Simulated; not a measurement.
# Pd2Ga3GeTm2, PBE: a self-consistent calculation at fixed positions

Program: an electronic-structure code (development build), plane waves with its own PAW datasets. The cell is a crystal's, with a point defect. It was generated, and needn't be a real material.

## Input

Lengths are in Å, energies in eV and positions fractional. Keys for the starting density, mixing and convergence are left out.

```yaml
crystal:
  lattice:
    - [4.374452, -0.098628, 0.052888]
    - [2.30025, -4.968056, 0.010502]
    - [-0.079854, -0.021005, -6.477837]
  atoms:
    - { symbol: Pd, position: [0.781971, 0.403364, 0.73604] }
    - { symbol: Pd, position: [0.187054, 0.577131, 0.271472] }
    - { symbol: Ga, position: [0.313797, 0.273077, 0.933407] }
    - { symbol: Ga, position: [0.6879, 0.702121, 0.461552] }
    - { symbol: Ge, position: [0.601032, 0.769581, 0.049799] }
    - { symbol: Ga, position: [0.350501, 0.270763, 0.58992] }
    - { symbol: Tm, position: [0.108084, 0.858171, 0.748071] }
    - { symbol: Tm, position: [0.926671, 0.209926, 0.261808] }
kpoints:
  mp_grid: { grid: [5, 4, 3], shift: [0.5, 0.5, 0.5] }
magnetization:
  spin_polarized: false
scf:
  occupations: { method: fermi_dirac }
  lower_state_search: "off"
hamiltonian:
  pseudopotentials: { kind: paw }
  xc: pbe
basis:
  ecutwfc: 420
```

## Result

- Free energy: -55416.2237 eV per cell, -6927.0280 eV per atom (its zero depends on the PAW datasets)
- Energy extrapolated to zero smearing: -55415.8345 eV per cell
- Valence electrons: 135
- k-points at the start of the run: 30
- Spin: not polarised

Electrons near each atom are the smooth valence density's integral over a sphere (radii in Å: Pd 1.40, Ga 1.40, Ge 1.40, Tm 1.40). The spheres may overlap, only waves up to 11 Å⁻¹ are summed, and the values aren't ionic charges.

| Atom | Electrons |
|---|---|
| Pd 1 | 17.71 |
| Pd 2 | 17.53 |
| Ga 3 | 12.46 |
| Ga 4 | 12.43 |
| Ge 5 | 13.06 |
| Ga 6 | 12.53 |
| Tm 7 | 21.07 |
| Tm 8 | 21.01 |

Long-wave Fourier components of the smooth valence density, as its integral over the cell times exp(-iG·r), in electrons:

| h k l | d, Å | Re | Im |
|---|---|---|---|
| 0 0 1 | 6.476 | -4.00 | 4.55 |
| 0 1 0 | 4.915 | -13.7 | -4.91 |
| 1 1 0 | 4.063 | 4.27 | -11.1 |
| 0 1 1 | 3.929 | 4.43 | 7.83 |
| 1 0 0 | 3.927 | 15.2 | -4.33 |
| 0 1 -1 | 3.901 | 8.00 | -5.55 |
| 1 1 -1 | 3.473 | -1.46 | -8.40 |
| 1 1 1 | 3.411 | -4.15 | 4.30 |
| 1 0 -1 | 3.396 | -10.9 | 1.09 |
| 1 0 1 | 3.321 | 0.74 | -9.74 |
| 0 0 2 | 3.238 | -29.8 | 0.12 |
| 0 1 2 | 2.713 | 2.21 | 6.75 |
| 0 1 -2 | 2.695 | 1.98 | 11.6 |
| 1 2 0 | 2.681 | 8.47 | -1.93 |

This state isn't known to be the ground state.
